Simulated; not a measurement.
# HgSe4Cd, BLYP: a self-consistent calculation at fixed positions

Program: an electronic-structure code (development build), plane waves with its own PAW datasets. The cell is a known structure type with other elements put in, at an estimated volume. It was generated, and needn't be a real material.

## Input

Lengths are in Å, energies in eV and positions fractional. Keys for the starting density, mixing and convergence are left out.

```yaml
crystal:
  lattice:
    - [0.0, 0.0, 4.566717]
    - [6.053801, -6.053801, 2.283359]
    - [6.053801, 6.053801, -2.283359]
  atoms:
    - { symbol: Hg, position: [0.0, 0.0, 0.0] }
    - { symbol: Se, position: [0.424, 0.014, 0.282] }
    - { symbol: Se, position: [0.562, 0.282, 0.986] }
    - { symbol: Se, position: [0.156, 0.986, 0.718] }
    - { symbol: Se, position: [0.858, 0.718, 0.014] }
    - { symbol: Cd, position: [0.75, 0.5, 0.5] }
kpoints:
  mp_grid: { grid: [4, 2, 2], shift: [0.0, 0.0, 0.0] }
magnetization:
  spin_polarized: false
scf:
  occupations: { method: fermi_dirac }
  lower_state_search: "off"
hamiltonian:
  pseudopotentials: { kind: paw }
  xc: blyp
basis:
  ecutwfc: 420
```

## Result

- Free energy: -44026.2257 eV per cell, -7337.7043 eV per atom (its zero depends on the PAW datasets)
- Energy extrapolated to zero smearing: -44025.9199 eV per cell
- Valence electrons: 104
- k-points at the start of the run: 12
- Spin: not polarised

Electrons near each atom are the smooth valence density's integral over a sphere (radii in Å: Hg 1.40, Se 1.40, Cd 1.40). The spheres may overlap, only waves up to 11 Å⁻¹ are summed, and the values aren't ionic charges.

| Atom | Electrons |
|---|---|
| Hg 1 | 18.46 |
| Se 2 | 14.55 |
| Se 3 | 14.55 |
| Se 4 | 14.55 |
| Se 5 | 14.55 |
| Cd 6 | 18.52 |

Long-wave Fourier components of the smooth valence density, as its integral over the cell times exp(-iG·r), in electrons:

| h k l | d, Å | Re | Im |
|---|---|---|---|
| 0 1 0 | 8.561 | 24.0 | 0.00 |
| 0 0 1 | 8.561 | 24.0 | 0.00 |
| 0 1 1 | 6.054 | 23.9 | 0.00 |
| 0 1 -1 | 6.054 | 23.9 | 0.00 |
| 0 2 0 | 4.281 | 33.2 | 0.00 |
| 0 0 2 | 4.281 | 33.2 | 0.00 |
| 1 0 0 | 4.273 | 7.39 | 14.4 |
| 1 0 -1 | 4.273 | 7.39 | -14.4 |
| 1 1 0 | 4.273 | 7.39 | -14.4 |
| 1 1 -1 | 4.273 | 7.39 | 14.4 |
| 0 2 1 | 3.829 | -33.2 | 0.00 |
| 0 2 -1 | 3.829 | -23.1 | 0.00 |
| 0 1 2 | 3.829 | -23.1 | 0.00 |
| 0 1 -2 | 3.829 | -33.2 | 0.00 |

This state isn't known to be the ground state.
